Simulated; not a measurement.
# Li2Cl8Gd2, PBE: a self-consistent calculation at fixed positions

Program: an electronic-structure code (development build), plane waves with its own PAW datasets. The cell is disordered. It was generated, and needn't be a real material.

## Input

Lengths are in Å, energies in eV and positions fractional. Keys for the starting density, mixing and convergence are left out.

```yaml
crystal:
  lattice:
    - [5.819307, -0.742953, 0.478759]
    - [0.849859, 6.780939, -1.151999]
    - [-0.582655, -0.287179, 7.558942]
  atoms:
    - { symbol: Li, position: [0.464557, 0.164686, 0.898498] }
    - { symbol: Li, position: [0.588428, 0.151311, 0.515663] }
    - { symbol: Cl, position: [0.87329, 0.080274, 0.213225] }
    - { symbol: Cl, position: [0.135373, 0.259174, 0.587619] }
    - { symbol: Cl, position: [0.202101, 0.576469, 0.443214] }
    - { symbol: Cl, position: [0.992308, 0.198358, 0.899229] }
    - { symbol: Cl, position: [0.776859, 0.865239, 0.895864] }
    - { symbol: Cl, position: [0.77182, 0.488147, 0.741235] }
    - { symbol: Cl, position: [0.962927, 0.903367, 0.491371] }
    - { symbol: Cl, position: [0.29163, 0.212654, 0.248804] }
    - { symbol: Gd, position: [0.273039, 0.660695, 0.880419] }
    - { symbol: Gd, position: [0.738992, 0.533863, 0.202462] }
kpoints:
  mp_grid: { grid: [3, 3, 3], shift: [0.5, 0.5, 0.5] }
magnetization:
  spin_polarized: false
scf:
  occupations: { method: fermi_dirac, width: 0.0455 }
  lower_state_search: "off"
hamiltonian:
  pseudopotentials: { kind: paw }
  xc: pbe
basis:
  ecutwfc: 420
```

## Result

- Free energy: -27702.4625 eV per cell, -2308.5385 eV per atom (its zero depends on the PAW datasets)
- Energy extrapolated to zero smearing: -27702.3771 eV per cell
- Valence electrons: 98
- k-points at the start of the run: 14
- Spin: not polarised

Electrons near each atom are the smooth valence density's integral over a sphere (radii in Å: Li 1.40, Cl 1.28, Gd 1.40). The spheres may overlap, only waves up to 11 Å⁻¹ are summed, and the values aren't ionic charges.

| Atom | Electrons |
|---|---|
| Li 1 | 2.32 |
| Li 2 | 2.33 |
| Cl 3 | 6.17 |
| Cl 4 | 6.17 |
| Cl 5 | 6.15 |
| Cl 6 | 6.16 |
| Cl 7 | 6.22 |
| Cl 8 | 6.20 |
| Cl 9 | 6.15 |
| Cl 10 | 6.18 |
| Gd 11 | 15.68 |
| Gd 12 | 15.65 |

Long-wave Fourier components of the smooth valence density, as its integral over the cell times exp(-iG·r), in electrons:

| h k l | d, Å | Re | Im |
|---|---|---|---|
| 0 0 1 | 7.414 | 9.39 | -0.45 |
| 0 1 0 | 6.772 | -14.8 | 1.71 |
| 1 0 0 | 5.885 | 14.2 | 2.71 |
| 0 1 -1 | 5.630 | 3.51 | 5.89 |
| 1 0 1 | 4.625 | 7.29 | 5.79 |
| 1 0 -1 | 4.595 | -18.2 | 3.03 |
| 0 1 1 | 4.544 | -10.7 | 8.76 |
| 1 -1 0 | 4.473 | 6.60 | 3.53 |
| 1 1 0 | 4.412 | 7.03 | -2.56 |
| 1 -1 1 | 4.103 | -18.7 | -6.51 |
| 1 1 -1 | 4.035 | 12.7 | -12.2 |
| 0 0 2 | 3.707 | -7.42 | 12.3 |
| 1 -1 -1 | 3.606 | 9.62 | 14.4 |
| 0 1 -2 | 3.588 | 25.6 | 2.85 |

This state isn't known to be the ground state.
